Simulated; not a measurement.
# Sb4Pd2Nd2, revPBE: a self-consistent calculation at fixed positions

Program: an electronic-structure code (development build), plane waves with its own PAW datasets. The cell is strained, with displaced atoms. It was generated, and needn't be a real material.

## Input

Lengths are in Å, energies in eV and positions fractional. Keys for the starting density, mixing and convergence are left out.

```yaml
crystal:
  lattice:
    - [4.419439, -0.004635, -0.002034]
    - [-0.004635, 4.430115, -0.003881]
    - [-0.004445, -0.008481, 9.662339]
  atoms:
    - { symbol: Sb, position: [0.732977, 0.234171, 0.523248] }
    - { symbol: Sb, position: [0.225773, 0.723058, 0.455161] }
    - { symbol: Pd, position: [0.817428, 0.242779, 0.014638] }
    - { symbol: Pd, position: [0.276756, 0.716231, 0.009478] }
    - { symbol: Nd, position: [0.317191, 0.238259, 0.253758] }
    - { symbol: Nd, position: [0.73606, 0.764455, 0.752193] }
    - { symbol: Sb, position: [0.232219, 0.19487, 0.671911] }
    - { symbol: Sb, position: [0.70238, 0.70121, 0.346907] }
kpoints:
  mp_grid: { grid: [4, 4, 2], shift: [0.0, 0.5, 0.0] }
magnetization:
  spin_polarized: false
scf:
  occupations: { method: fermi_dirac, width: 0.1124 }
  lower_state_search: "off"
hamiltonian:
  pseudopotentials: { kind: paw }
  xc: revpbe
basis:
  ecutwfc: 420
```

## Result

- Free energy: -54587.6113 eV per cell, -6823.4514 eV per atom (its zero depends on the PAW datasets)
- Energy extrapolated to zero smearing: -54586.9302 eV per cell
- Valence electrons: 124
- k-points at the start of the run: 16
- Spin: not polarised

Electrons near each atom are the smooth valence density's integral over a sphere (radii in Å: Sb 1.40, Pd 1.40, Nd 1.40). The spheres may overlap, only waves up to 11 Å⁻¹ are summed, and the values aren't ionic charges.

| Atom | Electrons |
|---|---|
| Sb 1 | 13.54 |
| Sb 2 | 13.72 |
| Pd 3 | 17.01 |
| Pd 4 | 17.01 |
| Nd 5 | 11.72 |
| Nd 6 | 11.60 |
| Sb 7 | 13.38 |
| Sb 8 | 13.69 |

Long-wave Fourier components of the smooth valence density, as its integral over the cell times exp(-iG·r), in electrons:

| h k l | d, Å | Re | Im |
|---|---|---|---|
| 0 0 1 | 9.662 | -7.91 | -3.62 |
| 0 0 2 | 4.831 | 20.5 | 0.41 |
| 0 1 0 | 4.430 | -1.20 | -0.31 |
| 1 0 0 | 4.419 | -2.81 | -0.73 |
| 0 1 -1 | 4.030 | -5.50 | -7.58 |
| 0 1 1 | 4.024 | 2.50 | 6.30 |
| 1 0 -1 | 4.020 | 7.31 | -7.57 |
| 1 0 1 | 4.018 | 1.37 | 3.67 |
| 0 1 -2 | 3.268 | 19.6 | 6.84 |
| 1 0 -2 | 3.262 | 14.8 | 4.94 |
| 0 1 2 | 3.262 | -28.6 | -5.69 |
| 1 0 2 | 3.259 | -0.39 | -1.79 |
| 0 0 3 | 3.221 | 28.1 | -12.0 |
| 1 -1 0 | 3.132 | -9.31 | 5.73 |

This state isn't known to be the ground state.
